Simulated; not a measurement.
# Ni2Si2Np, PBE: a self-consistent calculation at fixed positions

Program: an electronic-structure code (development build), plane waves with its own PAW datasets. The cell matches entry 1538026 of the Crystallography Open Database, at 1.020 times its volume per atom.

## Input

Lengths are in Å, energies in eV and positions fractional. Keys for the starting density, mixing and convergence are left out.

```yaml
crystal:
  lattice:
    - [0.0, 3.96066, 0.0]
    - [3.96066, 0.0, 0.0]
    - [1.98033, 1.98033, -4.763864]
  atoms:
    - { symbol: Ni, position: [0.75, 0.25, 0.5] }
    - { symbol: Ni, position: [0.25, 0.75, 0.5] }
    - { symbol: Si, position: [0.375, 0.375, 0.25] }
    - { symbol: Si, position: [0.625, 0.625, 0.75] }
    - { symbol: Np, position: [0.0, 0.0, 0.0] }
kpoints:
  mp_grid: { grid: [5, 5, 4], shift: [0.5, 0.5, 0.5] }
magnetization:
  spin_polarized: false
scf:
  occupations: { method: fermi_dirac }
  lower_state_search: "off"
hamiltonian:
  pseudopotentials: { kind: paw }
  xc: pbe
basis:
  ecutwfc: 420
```

## Result

- Free energy: -27517.8997 eV per cell, -5503.5799 eV per atom (its zero depends on the PAW datasets)
- Energy extrapolated to zero smearing: -27517.6758 eV per cell
- Valence electrons: 59
- k-points at the start of the run: 30
- Spin: not polarised

Electrons near each atom are the smooth valence density's integral over a sphere (radii in Å: Ni 1.38, Si 1.40, Np 1.40). The spheres may overlap, only waves up to 11 Å⁻¹ are summed, and the values aren't ionic charges.

| Atom | Electrons |
|---|---|
| Ni 1 | 18.03 |
| Ni 2 | 18.03 |
| Si 3 | 3.81 |
| Si 4 | 3.81 |
| Np 5 | 12.03 |

Long-wave Fourier components of the smooth valence density, as the integral over the cell of the density times exp(-iG·r), in electrons:

| h k l | d, Å | Re | Im |
|---|---|---|---|
| 0 0 1 | 4.764 | -21.5 | 0.00 |
| 0 1 0 | 3.657 | 5.83 | 0.00 |
| 0 1 1 | 3.657 | 5.83 | 0.00 |
| 1 0 0 | 3.657 | 5.83 | 0.00 |
| 1 0 1 | 3.657 | 5.83 | 0.00 |
| 1 1 1 | 2.801 | -18.9 | 0.00 |
| 1 -1 0 | 2.801 | -18.9 | 0.00 |
| 0 1 2 | 2.478 | 5.38 | 0.00 |
| 0 1 -1 | 2.478 | 5.38 | 0.00 |
| 1 0 2 | 2.478 | 5.38 | 0.00 |
| 1 0 -1 | 2.478 | 5.38 | 0.00 |
| 1 1 0 | 2.414 | 28.4 | 0.00 |
| 1 1 2 | 2.414 | 28.4 | 0.00 |
| 1 -1 1 | 2.414 | 28.4 | 0.00 |

This state isn't known to be the ground state. Spin polarisation was switched off, and a magnetic state may lie much lower.
